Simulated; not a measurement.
# PbGeS4Li2Bi, PBEsol: a self-consistent calculation at fixed positions

Program: an electronic-structure code (development build), plane waves with its own PAW datasets. The cell is a crystal's, with a point defect. It was generated, and needn't be a real material.

## Input

Lengths are in Å, energies in eV and positions fractional. Keys for the starting density, mixing and convergence are left out.

```yaml
crystal:
  lattice:
    - [-3.479935, 3.473023, 4.17149]
    - [3.575324, -3.608317, 4.365375]
    - [3.317997, 3.446379, -4.285203]
  atoms:
    - { symbol: Pb, position: [0.06646, 0.986825, 0.013542] }
    - { symbol: Ge, position: [0.494798, 0.486257, 0.996075] }
    - { symbol: S, position: [0.474656, 0.484047, 0.616893] }
    - { symbol: S, position: [0.580384, 0.167849, 0.036834] }
    - { symbol: S, position: [0.914107, 0.904775, 0.44997] }
    - { symbol: S, position: [0.127859, 0.497235, 0.014514] }
    - { symbol: Li, position: [0.782106, 0.242554, 0.530883] }
    - { symbol: Li, position: [0.240858, 0.748504, 0.460667] }
    - { symbol: Bi, position: [0.426714, 0.895218, 0.100199] }
kpoints:
  mp_grid: { grid: [4, 4, 4], shift: [0.5, 0.5, 0.0] }
magnetization:
  spin_polarized: false
scf:
  occupations: { method: gaussian, width: 0.0738 }
  lower_state_search: "off"
hamiltonian:
  pseudopotentials: { kind: paw }
  xc: pbesol
basis:
  ecutwfc: 420
```

## Result

- Free energy: -32194.7468 eV per cell, -3577.1941 eV per atom (its zero depends on the PAW datasets)
- Energy extrapolated to zero smearing: -32194.7370 eV per cell
- Valence electrons: 73
- k-points at the start of the run: 32
- Spin: not polarised

Electrons near each atom are the smooth valence density's integral over a sphere (radii in Å: Pb 1.40, Ge 1.40, S 1.32, Li 1.40, Bi 1.40). The spheres may overlap, only waves up to 11 Å⁻¹ are summed, and the values aren't ionic charges.

| Atom | Electrons |
|---|---|
| Pb 1 | 12.09 |
| Ge 2 | 12.89 |
| S 3 | 5.16 |
| S 4 | 5.52 |
| S 5 | 5.17 |
| S 6 | 5.31 |
| Li 7 | 2.99 |
| Li 8 | 2.73 |
| Bi 9 | 13.42 |

Long-wave Fourier components of the smooth valence density, as its integral over the cell times exp(-iG·r), in electrons:

| h k l | d, Å | Re | Im |
|---|---|---|---|
| 0 1 -1 | 5.455 | -1.76 | 10.9 |
| 0 1 0 | 5.416 | 5.42 | 5.19 |
| 1 0 -1 | 5.303 | -9.18 | -13.4 |
| 1 0 0 | 5.290 | -13.3 | -9.56 |
| 1 -1 0 | 4.995 | 7.51 | -2.07 |
| 0 0 1 | 4.769 | 27.9 | -7.21 |
| 1 1 -1 | 4.266 | 9.26 | -11.4 |
| 1 -1 1 | 3.456 | 4.08 | 4.23 |
| 1 -1 -1 | 3.443 | 3.70 | -9.73 |
| 0 2 -1 | 3.307 | 16.8 | 4.32 |
| 1 1 -2 | 3.190 | 25.7 | 1.85 |
| 2 0 -1 | 3.184 | 18.2 | -6.61 |
| 1 1 0 | 3.169 | 19.2 | -0.76 |
| 1 -2 1 | 2.991 | -2.55 | -1.45 |

This state isn't known to be the ground state.
